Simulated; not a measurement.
# RbAlF4, PBE: a self-consistent calculation at fixed positions

Program: an electronic-structure code (development build), plane waves with its own PAW datasets. The cell is strained, with displaced atoms. It was generated, and needn't be a real material.

## Input

Lengths are in Å, energies in eV and positions fractional. Keys for the starting density, mixing and convergence are left out.

```yaml
crystal:
  lattice:
    - [3.694929, 0.03249, -0.003674]
    - [0.03249, 3.713125, 0.013204]
    - [-0.006333, 0.022759, 6.306826]
  atoms:
    - { symbol: Rb, position: [0.494335, 0.496721, 0.503702] }
    - { symbol: Al, position: [0.010543, 0.003984, 0.994363] }
    - { symbol: F, position: [0.511756, 0.001089, 0.991258] }
    - { symbol: F, position: [0.98331, 0.508946, 0.008322] }
    - { symbol: F, position: [0.014265, 0.005547, 0.284951] }
    - { symbol: F, position: [0.98928, 0.010624, 0.722273] }
kpoints:
  mp_grid: { grid: [5, 5, 3], shift: [0.0, 0.5, 0.5] }
magnetization:
  spin_polarized: false
scf:
  occupations: { method: cold, width: 0.0176 }
  lower_state_search: "off"
hamiltonian:
  pseudopotentials: { kind: paw }
  xc: pbe
basis:
  ecutwfc: 420
```

## Result

- Free energy: -7047.1219 eV per cell, -1174.5203 eV per atom (its zero depends on the PAW datasets)
- Energy extrapolated to zero smearing: -7047.1219 eV per cell
- Valence electrons: 40
- k-points at the start of the run: 38
- Spin: not polarised

Electrons near each atom are the smooth valence density's integral over a sphere (radii in Å: Rb 1.40, Al 1.40, F 0.96). The spheres may overlap, only waves up to 11 Å⁻¹ are summed, and the values aren't ionic charges.

| Atom | Electrons |
|---|---|
| Rb 1 | 7.45 |
| Al 2 | 4.41 |
| F 3 | 6.81 |
| F 4 | 6.80 |
| F 5 | 6.75 |
| F 6 | 6.79 |

Long-wave Fourier components of the smooth valence density, as its integral over the cell times exp(-iG·r), in electrons:

| h k l | d, Å | Re | Im |
|---|---|---|---|
| 0 0 1 | 6.307 | 5.34 | 0.29 |
| 0 1 0 | 3.713 | 7.68 | -0.44 |
| 1 0 0 | 3.695 | 7.62 | 0.71 |
| 0 1 1 | 3.209 | 2.99 | 1.04 |
| 1 0 -1 | 3.191 | 3.60 | 1.83 |
| 0 1 -1 | 3.189 | 2.54 | -0.09 |
| 1 0 1 | 3.185 | 1.85 | 0.56 |
| 0 0 2 | 3.153 | 5.60 | 0.35 |
| 1 1 0 | 2.642 | 3.68 | -0.29 |
| 1 -1 0 | 2.596 | 3.60 | -0.04 |
| 1 1 1 | 2.440 | -15.0 | 0.27 |
| 1 1 -1 | 2.434 | -13.8 | -0.04 |
| 0 1 2 | 2.412 | -11.7 | 2.22 |
| 1 -1 -1 | 2.406 | -13.2 | -0.63 |

This state isn't known to be the ground state.
